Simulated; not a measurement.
# Sm2Cs2Se6Zn2, PBE: a self-consistent calculation at fixed positions

Program: an electronic-structure code (development build), plane waves with its own PAW datasets. The cell matches entry 4317670 of the Crystallography Open Database, at 1.003 times its volume per atom.

## Input

Lengths are in Å, energies in eV and positions fractional. Keys for the starting density, mixing and convergence are left out.

```yaml
crystal:
  lattice:
    - [4.197302, 0.0, 0.0]
    - [2.098651, -7.88364, 0.0]
    - [0.0, 0.0, -11.112064]
  atoms:
    - { symbol: Sm, position: [0.0, 0.0, 0.0] }
    - { symbol: Sm, position: [0.0, 0.0, 0.5] }
    - { symbol: Cs, position: [0.74053, 0.51894, 0.75] }
    - { symbol: Cs, position: [0.25947, 0.48106, 0.25] }
    - { symbol: Se, position: [0.37981, 0.24038, 0.93795] }
    - { symbol: Se, position: [0.62019, 0.75962, 0.43795] }
    - { symbol: Se, position: [0.62019, 0.75962, 0.06205] }
    - { symbol: Se, position: [0.37981, 0.24038, 0.56205] }
    - { symbol: Se, position: [0.05473, 0.89054, 0.75] }
    - { symbol: Se, position: [0.94527, 0.10946, 0.25] }
    - { symbol: Zn, position: [0.45985, 0.0803, 0.75] }
    - { symbol: Zn, position: [0.54015, 0.9197, 0.25] }
kpoints:
  mp_grid: { grid: [5, 3, 2], shift: [0.5, 0.5, 0.0] }
magnetization:
  spin_polarized: false
scf:
  occupations: { method: fermi_dirac, width: 0.0263 }
  lower_state_search: "off"
hamiltonian:
  pseudopotentials: { kind: paw }
  xc: pbe
basis:
  ecutwfc: 420
```

## Result

- Free energy: -67289.9566 eV per cell, -5607.4964 eV per atom (its zero depends on the PAW datasets)
- Energy extrapolated to zero smearing: -67289.8902 eV per cell
- Valence electrons: 170
- k-points at the start of the run: 16
- Spin: not polarised

Electrons near each atom are the smooth valence density's integral over a sphere (radii in Å: Sm 1.40, Cs 1.40, Se 1.40, Zn 1.40). The spheres may overlap, only waves up to 11 Å⁻¹ are summed, and the values aren't ionic charges.

| Atom | Electrons |
|---|---|
| Sm 1 | 13.65 |
| Sm 2 | 13.65 |
| Cs 3 | 6.71 |
| Cs 4 | 6.71 |
| Se 5 | 15.09 |
| Se 6 | 15.09 |
| Se 7 | 15.09 |
| Se 8 | 15.09 |
| Se 9 | 15.12 |
| Se 10 | 15.12 |
| Zn 11 | 11.33 |
| Zn 12 | 11.33 |

Long-wave Fourier components of the smooth valence density, as its integral over the cell times exp(-iG·r), in electrons:

| h k l | d, Å | Re | Im |
|---|---|---|---|
| 0 1 0 | 7.884 | 60.3 | 0.00 |
| 0 1 1 | 6.430 | 12.6 | 0.00 |
| 0 1 -1 | 6.430 | -12.6 | 0.00 |
| 0 0 2 | 5.556 | 4.23 | 0.00 |
| 0 1 2 | 4.542 | -1.86 | 0.00 |
| 0 1 -2 | 4.542 | -1.86 | 0.00 |
| 1 0 0 | 4.056 | -10.5 | 0.00 |
| 1 1 0 | 4.056 | -10.5 | 0.00 |
| 0 2 0 | 3.942 | -4.94 | 0.00 |
| 1 0 1 | 3.810 | 17.3 | 0.00 |
| 1 0 -1 | 3.810 | -17.3 | 0.00 |
| 1 1 1 | 3.810 | -17.3 | 0.00 |
| 1 1 -1 | 3.810 | 17.3 | 0.00 |
| 0 2 1 | 3.715 | -4.22 | 0.00 |

This state isn't known to be the ground state.
